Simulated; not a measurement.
# V2F4, PBEsol +U: a self-consistent calculation at fixed positions

Program: an electronic-structure code (development build), plane waves with its own PAW datasets. The cell is a known structure type with other elements put in, at an estimated volume. It was generated, and needn't be a real material.

## Input

Lengths are in Å, energies in eV and positions fractional. Keys for the starting density, mixing and convergence are left out.

```yaml
crystal:
  lattice:
    - [4.96684569, 0.0, 0.0]
    - [0.0, 4.96684569, 0.0]
    - [0.0, 0.0, 3.26496434]
  atoms:
    - { symbol: V, position: [0.0, 0.0, 0.0], spin: 3.0 }
    - { symbol: V, position: [0.5, 0.5, 0.5], spin: 3.0 }
    - { symbol: F, position: [0.304, 0.304, 0.0] }
    - { symbol: F, position: [0.696, 0.696, 0.0] }
    - { symbol: F, position: [0.804, 0.196, 0.5] }
    - { symbol: F, position: [0.196, 0.804, 0.5] }
kpoints:
  mp_grid: { grid: [4, 4, 6], shift: [0.0, 0.0, 0.5] }
magnetization:
  spin_polarized: true
scf:
  occupations: { method: gaussian, width: 0.0125 }
hamiltonian:
  pseudopotentials: { kind: paw }
  xc: pbesol
  hubbard:
    projectors: all-electron-ortho-atomic
    sites: [{ species: V, l: d, u_eff: 4.04 }]
basis:
  ecutwfc: 420
```

## Result

- Free energy: -8973.2365 eV per cell, -1495.5394 eV per atom (its zero depends on the PAW datasets)
- Energy extrapolated to zero smearing: -8973.2365 eV per cell
- Valence electrons: 54
- k-points at the start of the run: 18
- Spin: collinear
- Total spin moment of the cell: about 6.0 μB

Electrons near each atom are the smooth valence density's integral over a sphere (radii in Å: V 1.40, F 0.96). The spheres may overlap, only waves up to 11 Å⁻¹ are summed, and the values aren't ionic charges. The spin moments are the program's own, from other spheres that don't overlap.

| Atom | Electrons | Spin moment, μB |
|---|---|---|
| V 1 | 12.00 | 2.31 |
| V 2 | 12.00 | 2.31 |
| F 3 | 6.73 | 0.01 |
| F 4 | 6.73 | 0.01 |
| F 5 | 6.73 | 0.01 |
| F 6 | 6.73 | 0.01 |

Long-wave Fourier components of the smooth valence density, as its integral over the cell times exp(-iG·r), in electrons:

| h k l | d, Å | Re | Im |
|---|---|---|---|
| 1 1 0 | 3.512 | 20.8 | 0.00 |
| 1 -1 0 | 3.512 | 20.8 | 0.00 |
| 0 1 1 | 2.728 | 8.71 | 0.00 |
| 0 1 -1 | 2.728 | 8.71 | 0.00 |
| 1 0 1 | 2.728 | 8.71 | 0.00 |
| 1 0 -1 | 2.728 | 8.71 | 0.00 |
| 0 2 0 | 2.483 | -0.57 | 0.00 |
| 2 0 0 | 2.483 | -0.57 | 0.00 |
| 1 1 1 | 2.391 | -16.8 | 0.00 |
| 1 1 -1 | 2.391 | -16.8 | 0.00 |
| 1 -1 1 | 2.391 | 16.8 | 0.00 |
| 1 -1 -1 | 2.391 | 16.8 | 0.00 |
| 1 2 0 | 2.221 | 10.5 | 0.00 |
| 1 -2 0 | 2.221 | -10.5 | 0.00 |

This state isn't known to be the ground state.
